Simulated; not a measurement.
# As2NO3Al, PBE with spin-orbit coupling: a self-consistent calculation at fixed positions

Program: an electronic-structure code (development build), plane waves with its own PAW datasets. The cell is a known structure type with other elements put in, at an estimated volume. It was generated, and needn't be a real material.

## Input

Lengths are in Å, energies in eV and positions fractional. Keys for the starting density, mixing and convergence are left out.

```yaml
crystal:
  lattice:
    - [0.0, 3.489726, 0.0]
    - [3.489726, 0.0, 0.0]
    - [1.744863, 1.744863, -5.901666]
  atoms:
    - { symbol: As, position: [0.6517, 0.6517, 0.6966] }
    - { symbol: "N", position: [0.17, 0.17, 0.66] }
    - { symbol: O, position: [0.5086, 0.0086, 0.9828] }
    - { symbol: O, position: [0.0086, 0.5086, 0.9828] }
    - { symbol: Al, position: [0.0, 0.0, 0.0] }
    - { symbol: O, position: [0.8335, 0.8335, 0.333] }
    - { symbol: As, position: [0.3649, 0.3649, 0.2702] }
kpoints:
  mp_grid: { grid: [5, 5, 3], shift: [0.5, 0.5, 0.0] }
magnetization:
  noncollinear: true
  spin_orbit: true
scf:
  occupations: { method: gaussian, width: 0.1801 }
hamiltonian:
  pseudopotentials: { kind: paw_fr }
  xc: pbe
basis:
  ecutwfc: 420
```

## Result

- Free energy: -12333.0799 eV per cell, -1761.8686 eV per atom (its zero depends on the PAW datasets)
- Energy extrapolated to zero smearing: -12333.0799 eV per cell
- Valence electrons: 56
- k-points at the start of the run: 24
- Spin: spinor wavefunctions, with every site's spin moment under 0.01 μB

Electrons near each atom are the smooth valence density's integral over a sphere (radii in Å: As 1.40, N 1.02, O 0.95, Al 1.40). The spheres may overlap, only waves up to 11 Å⁻¹ are summed, and the values aren't ionic charges.

| Atom | Electrons |
|---|---|
| As 1 | 13.61 |
| N 2 | 4.66 |
| O 3 | 5.87 |
| O 4 | 5.87 |
| Al 5 | 5.33 |
| O 6 | 5.61 |
| As 7 | 13.54 |

Long-wave Fourier components of the smooth valence density, as its integral over the cell times exp(-iG·r), in electrons:

| h k l | d, Å | Re | Im |
|---|---|---|---|
| 0 0 1 | 5.902 | 1.87 | -0.33 |
| 0 1 0 | 3.346 | -8.16 | 1.51 |
| 0 1 1 | 3.346 | -8.16 | -1.51 |
| 1 0 0 | 3.346 | -8.16 | 1.51 |
| 1 0 1 | 3.346 | -8.16 | -1.51 |
| 0 0 2 | 2.951 | -11.5 | -1.00 |
| 0 1 -1 | 2.611 | 9.32 | -2.33 |
| 1 0 -1 | 2.611 | 9.32 | -2.33 |
| 0 1 2 | 2.611 | 9.32 | 2.33 |
| 1 0 2 | 2.611 | 9.32 | 2.33 |
| 1 1 1 | 2.468 | 16.2 | 0.00 |
| 1 -1 0 | 2.468 | 16.2 | 0.00 |
| 1 1 0 | 2.277 | -13.9 | 2.11 |
| 1 1 2 | 2.277 | -13.9 | -2.11 |

This state isn't known to be the ground state.
